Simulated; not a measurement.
# Li8F8, a composed functional: a self-consistent calculation at fixed positions

Program: an electronic-structure code (development build), plane waves with its own PAW datasets. The cell is a known structure type with other elements put in, at an estimated volume, with no exact symmetry. It was generated, and needn't be a real material.

## Input

Lengths are in Å, energies in eV and positions fractional. Keys for the starting density, mixing and convergence are left out.

```yaml
crystal:
  lattice:
    - [5.07174433, 0.01135202, -0.00724677]
    - [0.01004594, 4.47413629, 0.00367385]
    - [0.66414296, 0.0082382, 8.2767661]
  atoms:
    - { symbol: Li, position: [0.881743, 0.393597, 0.346379] }
    - { symbol: Li, position: [0.593669, 0.90116, 0.184083] }
    - { symbol: Li, position: [0.111492, 0.645602, 0.647766] }
    - { symbol: Li, position: [0.392155, 0.118049, 0.837405] }
    - { symbol: Li, position: [0.180895, 0.652618, 0.031183] }
    - { symbol: Li, position: [0.328943, 0.122166, 0.495835] }
    - { symbol: Li, position: [0.801147, 0.367046, 0.966837] }
    - { symbol: Li, position: [0.69301, 0.856424, 0.520574] }
    - { symbol: F, position: [0.064019, 0.867443, 0.285087] }
    - { symbol: F, position: [0.442035, 0.364839, 0.216176] }
    - { symbol: F, position: [0.966683, 0.07673, 0.701073] }
    - { symbol: F, position: [0.538356, 0.561143, 0.787001] }
    - { symbol: F, position: [0.19776, 0.160316, 0.112453] }
    - { symbol: F, position: [0.302718, 0.651424, 0.392147] }
    - { symbol: F, position: [0.815914, 0.843592, 0.867298] }
    - { symbol: F, position: [0.700462, 0.321045, 0.622218] }
kpoints:
  mp_grid: { grid: [4, 4, 2], shift: [0.0, 0.0, 0.0] }
magnetization:
  spin_polarized: false
scf:
  occupations: { method: methfessel_paxton, width: 0.0207 }
  lower_state_search: "off"
hamiltonian:
  pseudopotentials: { kind: paw }
  xc: { exchange: { b88: 0.79, slater: 0.21 }, correlation: pbe }
basis:
  ecutwfc: 420
```

## Result

- Free energy: -8067.2903 eV per cell, -504.2056 eV per atom (its zero depends on the PAW datasets)
- Energy extrapolated to zero smearing: -8067.2903 eV per cell
- Valence electrons: 80
- k-points at the start of the run: 20
- Spin: not polarised

Electrons near each atom are the smooth valence density's integral over a sphere (radii in Å: Li 1.40, F 0.96). The spheres may overlap, only waves up to 11 Å⁻¹ are summed, and the values aren't ionic charges.

| Atom | Electrons |
|---|---|
| Li 1 | 2.39 |
| Li 2 | 2.41 |
| Li 3 | 2.56 |
| Li 4 | 2.48 |
| Li 5 | 2.44 |
| Li 6 | 2.47 |
| Li 7 | 2.43 |
| Li 8 | 2.46 |
| F 9 | 6.67 |
| F 10 | 6.67 |
| F 11 | 6.69 |
| F 12 | 6.67 |
| F 13 | 6.68 |
| F 14 | 6.67 |
| F 15 | 6.67 |
| F 16 | 6.68 |

Long-wave Fourier components of the smooth valence density, as its integral over the cell times exp(-iG·r), in electrons:

| h k l | d, Å | Re | Im |
|---|---|---|---|
| 0 0 1 | 8.278 | -1.71 | 1.01 |
| 1 0 0 | 5.056 | 0.11 | -2.03 |
| 0 1 0 | 4.474 | 0.85 | -0.76 |
| 1 0 1 | 4.474 | -19.8 | 0.08 |
| 1 0 -1 | 4.171 | 20.2 | -1.15 |
| 0 0 2 | 4.139 | -15.8 | -0.90 |
| 0 1 1 | 3.939 | 3.28 | -0.96 |
| 0 1 -1 | 3.933 | 2.24 | -1.99 |
| 1 1 0 | 3.358 | 16.8 | 4.30 |
| 1 -1 0 | 3.343 | 14.6 | -4.66 |
| 1 0 2 | 3.334 | -0.38 | -1.99 |
| 1 1 1 | 3.171 | -6.00 | 2.89 |
| 1 -1 1 | 3.156 | 6.31 | 1.67 |
| 1 0 -2 | 3.086 | 1.75 | 0.31 |

This state isn't known to be the ground state.
